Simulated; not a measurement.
# Nb10Pd8P7, a composed functional: a self-consistent calculation at fixed positions

Program: an electronic-structure code (development build), plane waves with its own PAW datasets. The cell is a crystal's, with a point defect. It was generated, and needn't be a real material.

## Input

Lengths are in Å, energies in eV and positions fractional. Keys for the starting density, mixing and convergence are left out.

```yaml
crystal:
  lattice:
    - [0.007943, 0.009806, 7.07151]
    - [4.935535, -4.982329, 1.766558]
    - [4.933056, 4.983822, -1.755305]
  atoms:
    - { symbol: Nb, position: [0.991854, 0.00311, 0.986722] }
    - { symbol: Nb, position: [0.505439, 0.996609, 0.001381] }
    - { symbol: Nb, position: [0.183814, 0.941647, 0.684263] }
    - { symbol: Nb, position: [0.678191, 0.939374, 0.680341] }
    - { symbol: Nb, position: [0.153936, 0.315737, 0.929124] }
    - { symbol: Nb, position: [0.653961, 0.305071, 0.924286] }
    - { symbol: Nb, position: [0.304747, 0.074915, 0.314992] }
    - { symbol: Nb, position: [0.805168, 0.071217, 0.31721] }
    - { symbol: Nb, position: [0.337107, 0.694912, 0.077008] }
    - { symbol: Nb, position: [0.8513, 0.691563, 0.074287] }
    - { symbol: Pd, position: [0.059906, 0.294978, 0.520829] }
    - { symbol: Pd, position: [0.550667, 0.296679, 0.529023] }
    - { symbol: Pd, position: [0.209886, 0.486349, 0.298031] }
    - { symbol: Pd, position: [0.703723, 0.483486, 0.294212] }
    - { symbol: Pd, position: [0.443953, 0.714626, 0.483062] }
    - { symbol: Pd, position: [0.937196, 0.724198, 0.488382] }
    - { symbol: Pd, position: [0.302808, 0.51245, 0.703826] }
    - { symbol: Pd, position: [0.79197, 0.52013, 0.706116] }
    - { symbol: P, position: [0.128073, 0.814445, 0.3022] }
    - { symbol: P, position: [0.615648, 0.824124, 0.307396] }
    - { symbol: P, position: [0.03691, 0.695167, 0.815731] }
    - { symbol: P, position: [0.522566, 0.698064, 0.811677] }
    - { symbol: P, position: [0.377521, 0.179806, 0.695817] }
    - { symbol: P, position: [0.886296, 0.179086, 0.697049] }
    - { symbol: P, position: [0.965661, 0.300687, 0.190853] }
kpoints:
  mp_grid: { grid: [3, 3, 3], shift: [0.0, 0.0, 0.0] }
magnetization:
  spin_polarized: false
scf:
  occupations: { method: fermi_dirac, width: 0.0145 }
  lower_state_search: "off"
hamiltonian:
  pseudopotentials: { kind: paw }
  xc:
    exchange: { pbe: { weight: 1.0, kappa: 1.282, mu: 0.1451 } }
    correlation: pbe
total_charge: -2
basis:
  ecutwfc: 420
```

## Result

- Free energy: -105571.5327 eV per cell, -4222.8613 eV per atom (its zero depends on the PAW datasets)
- Energy extrapolated to zero smearing: -105571.5287 eV per cell
- Valence electrons: 311
- k-points at the start of the run: 14
- Spin: not polarised

Electrons near each atom are the smooth valence density's integral over a sphere (radii in Å: Nb 1.40, Pd 1.40, P 1.39). The spheres may overlap, only waves up to 11 Å⁻¹ are summed, and the values aren't ionic charges.

| Atom | Electrons |
|---|---|
| Nb 1 | 11.99 |
| Nb 2 | 11.85 |
| Nb 3 | 11.84 |
| Nb 4 | 11.81 |
| Nb 5 | 11.58 |
| Nb 6 | 11.64 |
| Nb 7 | 11.68 |
| Nb 8 | 11.65 |
| Nb 9 | 11.73 |
| Nb 10 | 11.67 |
| Pd 11 | 18.09 |
| Pd 12 | 17.94 |
| Pd 13 | 17.83 |
| Pd 14 | 17.80 |
| Pd 15 | 18.13 |
| Pd 16 | 18.03 |
| Pd 17 | 18.08 |
| Pd 18 | 17.98 |
| P 19 | 5.71 |
| P 20 | 5.71 |
| P 21 | 5.61 |
| P 22 | 5.63 |
| P 23 | 5.86 |
| P 24 | 5.75 |
| P 25 | 5.59 |

Long-wave Fourier components of the smooth valence density, as its integral over the cell times exp(-iG·r), in electrons:

| h k l | d, Å | Re | Im |
|---|---|---|---|
| 0 0 1 | 7.015 | -39.9 | 6.42 |
| 0 1 0 | 7.013 | -30.2 | 3.27 |
| 1 0 0 | 6.671 | 2.00 | 0.25 |
| 1 1 0 | 5.525 | 0.12 | -1.37 |
| 1 0 -1 | 5.515 | 3.49 | 4.54 |
| 0 1 -1 | 4.986 | 14.2 | 1.51 |
| 0 1 1 | 4.934 | 26.6 | 0.37 |
| 1 1 -1 | 4.837 | 3.59 | -1.41 |
| 1 0 1 | 4.356 | 2.53 | -1.95 |
| 1 -1 0 | 4.350 | 1.02 | 3.81 |
| 1 1 1 | 3.971 | -2.43 | 0.09 |
| 1 -1 -1 | 3.963 | -8.01 | -2.68 |
| 0 0 2 | 3.508 | 7.71 | -0.53 |
| 0 2 0 | 3.506 | 7.46 | 1.21 |

This state isn't known to be the ground state.
